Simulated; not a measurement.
# Ni2P4Nd2, PBE: a self-consistent calculation at fixed positions

Program: an electronic-structure code (development build), plane waves with its own PAW datasets. The cell is a known structure type with other elements put in, then strained and with its atoms displaced. It was generated, and needn't be a real material.

## Input

Lengths are in Å, energies in eV and positions fractional. Keys for the starting density, mixing and convergence are left out.

```yaml
crystal:
  lattice:
    - [4.200476, -0.020597, 0.049069]
    - [2.143388, -8.698365, 0.125837]
    - [-0.048378, 0.047675, -4.148341]
  atoms:
    - { symbol: Ni, position: [0.45885, 0.153642, 0.502498] }
    - { symbol: Ni, position: [0.587516, 0.826303, 0.546242] }
    - { symbol: P, position: [0.962689, 0.993633, 0.495102] }
    - { symbol: Nd, position: [0.160221, 0.729148, 0.973208] }
    - { symbol: Nd, position: [0.902751, 0.301757, 0.953889] }
    - { symbol: P, position: [0.272883, 0.439383, 0.404325] }
    - { symbol: P, position: [0.648857, 0.588343, 0.482875] }
    - { symbol: P, position: [0.49717, 0.985676, 0.950985] }
kpoints:
  mp_grid: { grid: [5, 2, 4], shift: [0.5, 0.5, 0.0] }
magnetization:
  spin_polarized: false
scf:
  occupations: { method: fermi_dirac }
  lower_state_search: "off"
hamiltonian:
  pseudopotentials: { kind: paw }
  xc: pbe
basis:
  ecutwfc: 420
```

## Result

- Free energy: -29366.5667 eV per cell, -3670.8208 eV per atom (its zero depends on the PAW datasets)
- Energy extrapolated to zero smearing: -29365.9570 eV per cell
- Valence electrons: 84
- k-points at the start of the run: 20
- Spin: not polarised

Electrons near each atom are the smooth valence density's integral over a sphere (radii in Å: Ni 1.38, P 1.39, Nd 1.40). The spheres may overlap, only waves up to 11 Å⁻¹ are summed, and the values aren't ionic charges.

| Atom | Electrons |
|---|---|
| Ni 1 | 17.68 |
| Ni 2 | 18.13 |
| P 3 | 4.47 |
| Nd 4 | 11.55 |
| Nd 5 | 11.48 |
| P 6 | 4.52 |
| P 7 | 4.78 |
| P 8 | 4.56 |

Long-wave Fourier components of the smooth valence density, as its integral over the cell times exp(-iG·r), in electrons:

| h k l | d, Å | Re | Im |
|---|---|---|---|
| 0 1 0 | 8.686 | 13.2 | 2.96 |
| 0 2 0 | 4.343 | -21.3 | 1.59 |
| 0 0 1 | 4.147 | -18.0 | 7.61 |
| 1 1 0 | 4.091 | -16.0 | -0.42 |
| 1 0 0 | 4.073 | -18.0 | 1.70 |
| 0 1 -1 | 3.776 | -11.4 | -3.77 |
| 0 1 1 | 3.709 | -17.8 | 3.19 |
| 1 2 0 | 3.415 | -8.35 | 5.90 |
| 1 -1 0 | 3.384 | -13.5 | 3.83 |
| 0 2 -1 | 3.034 | 2.56 | 10.4 |
| 0 2 1 | 2.965 | -3.95 | -0.28 |
| 1 1 -1 | 2.954 | 21.1 | -1.76 |
| 1 0 -1 | 2.931 | 33.2 | -3.74 |
| 0 3 0 | 2.895 | -16.2 | -6.61 |

This state isn't known to be the ground state.
